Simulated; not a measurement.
# Pd2Ag6Te4, a composed functional: a self-consistent calculation at fixed positions

Program: an electronic-structure code (development build), plane waves with its own PAW datasets. The cell is a known structure type with other elements put in, at an estimated volume. It was generated, and needn't be a real material.

## Input

Lengths are in Å, energies in eV and positions fractional. Keys for the starting density, mixing and convergence are left out.

```yaml
crystal:
  lattice:
    - [0.0, 4.277912, 0.0]
    - [8.06359, -2.138956, 0.0]
    - [3.368964, 0.0, -8.089435]
  atoms:
    - { symbol: Pd, position: [0.1369, 0.2738, 0.9542] }
    - { symbol: Pd, position: [0.8631, 0.7262, 0.0458] }
    - { symbol: Ag, position: [0.5903, 0.1806, 0.3615] }
    - { symbol: Ag, position: [0.4097, 0.8194, 0.6385] }
    - { symbol: Te, position: [0.522, 0.044, 0.7704] }
    - { symbol: Te, position: [0.478, 0.956, 0.2296] }
    - { symbol: Ag, position: [0.0566, 0.1132, 0.6005] }
    - { symbol: Ag, position: [0.9434, 0.8868, 0.3995] }
    - { symbol: Te, position: [0.1945, 0.389, 0.3152] }
    - { symbol: Te, position: [0.8055, 0.611, 0.6848] }
    - { symbol: Ag, position: [0.6891, 0.3782, 0.5585] }
    - { symbol: Ag, position: [0.3109, 0.6218, 0.4415] }
kpoints:
  mp_grid: { grid: [5, 3, 3], shift: [0.0, 0.0, 0.5] }
magnetization:
  spin_polarized: false
scf:
  occupations: { method: fermi_dirac, width: 0.0167 }
  lower_state_search: "off"
hamiltonian:
  pseudopotentials: { kind: paw }
  xc: { exchange: pbe, correlation: pbe }
basis:
  ecutwfc: 420
```

## Result

- Free energy: -87402.3584 eV per cell, -7283.5299 eV per atom (its zero depends on the PAW datasets)
- Energy extrapolated to zero smearing: -87402.3548 eV per cell
- Valence electrons: 214
- k-points at the start of the run: 23
- Spin: not polarised

Electrons near each atom are the smooth valence density's integral over a sphere (radii in Å: Pd 1.40, Ag 1.40, Te 1.40). The spheres may overlap, only waves up to 11 Å⁻¹ are summed, and the values aren't ionic charges.

| Atom | Electrons |
|---|---|
| Pd 1 | 16.88 |
| Pd 2 | 16.88 |
| Ag 3 | 18.35 |
| Ag 4 | 18.35 |
| Te 5 | 14.32 |
| Te 6 | 14.32 |
| Ag 7 | 18.37 |
| Ag 8 | 18.37 |
| Te 9 | 14.27 |
| Te 10 | 14.27 |
| Ag 11 | 18.31 |
| Ag 12 | 18.31 |

Long-wave Fourier components of the smooth valence density, as its integral over the cell times exp(-iG·r), in electrons:

| h k l | d, Å | Re | Im |
|---|---|---|---|
| 0 0 1 | 8.089 | -60.4 | 0.00 |
| 0 1 0 | 7.444 | 16.8 | 0.00 |
| 0 1 1 | 6.974 | -1.70 | 0.00 |
| 0 1 -1 | 4.658 | 1.18 | 0.00 |
| 0 1 2 | 4.318 | -2.42 | 0.00 |
| 1 0 0 | 4.112 | -5.14 | 0.00 |
| 1 -1 0 | 4.112 | -5.14 | 0.00 |
| 0 0 2 | 4.045 | 11.5 | 0.00 |
| 0 2 1 | 4.018 | 2.69 | 0.00 |
| 1 0 1 | 3.833 | 6.88 | 0.00 |
| 1 -1 -1 | 3.833 | 6.88 | 0.00 |
| 0 2 0 | 3.722 | -16.2 | 0.00 |
| 1 0 -1 | 3.518 | 22.2 | 0.00 |
| 1 -1 1 | 3.518 | 22.2 | 0.00 |

This state isn't known to be the ground state.
